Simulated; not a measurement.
# Pd2I4, r2SCAN: a self-consistent calculation at fixed positions

Program: an electronic-structure code (development build), plane waves with its own PAW datasets. The cell is a known structure type with other elements put in, then strained and with its atoms displaced. It was generated, and needn't be a real material.

## Input

Lengths are in Å, energies in eV and positions fractional. Keys for the starting density, mixing and convergence are left out.

```yaml
crystal:
  lattice:
    - [6.984804, -0.005102, 0.011482]
    - [-0.005657, 7.714209, -0.021539]
    - [0.006704, -0.011342, 4.081678]
  atoms:
    - { symbol: Pd, position: [0.995184, 0.010402, 0.005228] }
    - { symbol: Pd, position: [0.503945, 0.513707, 0.490619] }
    - { symbol: I, position: [0.295355, 0.350407, 0.993962] }
    - { symbol: I, position: [0.713251, 0.660176, 0.001303] }
    - { symbol: I, position: [0.7728, 0.147566, 0.508207] }
    - { symbol: I, position: [0.207856, 0.867166, 0.485751] }
kpoints:
  mp_grid: { grid: [3, 3, 5], shift: [0.0, 0.5, 0.5] }
magnetization:
  spin_polarized: false
scf:
  occupations: { method: fermi_dirac }
  lower_state_search: "off"
hamiltonian:
  pseudopotentials: { kind: paw }
  xc: r2scan
basis:
  ecutwfc: 500
```

## Result

- Free energy: -44084.8078 eV per cell, -7347.4680 eV per atom (its zero depends on the PAW datasets)
- Energy extrapolated to zero smearing: -44084.7880 eV per cell
- Valence electrons: 104
- k-points at the start of the run: 23
- Spin: not polarised

Electrons near each atom are the smooth valence density's integral over a sphere (radii in Å: Pd 1.40, I 1.40). The spheres may overlap, only waves up to 11 Å⁻¹ are summed, and the values aren't ionic charges.

| Atom | Electrons |
|---|---|
| Pd 1 | 17.08 |
| Pd 2 | 17.07 |
| I 3 | 15.01 |
| I 4 | 15.02 |
| I 5 | 15.01 |
| I 6 | 15.02 |

Long-wave Fourier components of the smooth valence density, as the integral over the cell of the density times exp(-iG·r), in electrons:

| h k l | d, Å | Re | Im |
|---|---|---|---|
| 0 1 0 | 7.714 | 2.28 | 0.01 |
| 1 0 0 | 6.985 | -1.60 | 1.49 |
| 1 -1 0 | 5.181 | 39.3 | 0.71 |
| 1 1 0 | 5.174 | 36.8 | -0.78 |
| 0 0 1 | 4.082 | 0.07 | -1.40 |
| 0 2 0 | 3.857 | 13.7 | -3.09 |
| 0 1 -1 | 3.616 | -3.29 | -0.64 |
| 0 1 1 | 3.599 | 0.18 | -1.05 |
| 1 0 1 | 3.529 | 14.5 | -0.02 |
| 1 0 -1 | 3.519 | 16.5 | -0.13 |
| 2 0 0 | 3.492 | -14.4 | -1.32 |
| 1 -2 0 | 3.378 | -39.5 | -3.91 |
| 1 2 0 | 3.374 | 42.2 | -1.48 |
| 1 -1 1 | 3.216 | 32.1 | 1.25 |

This state isn't known to be the ground state.
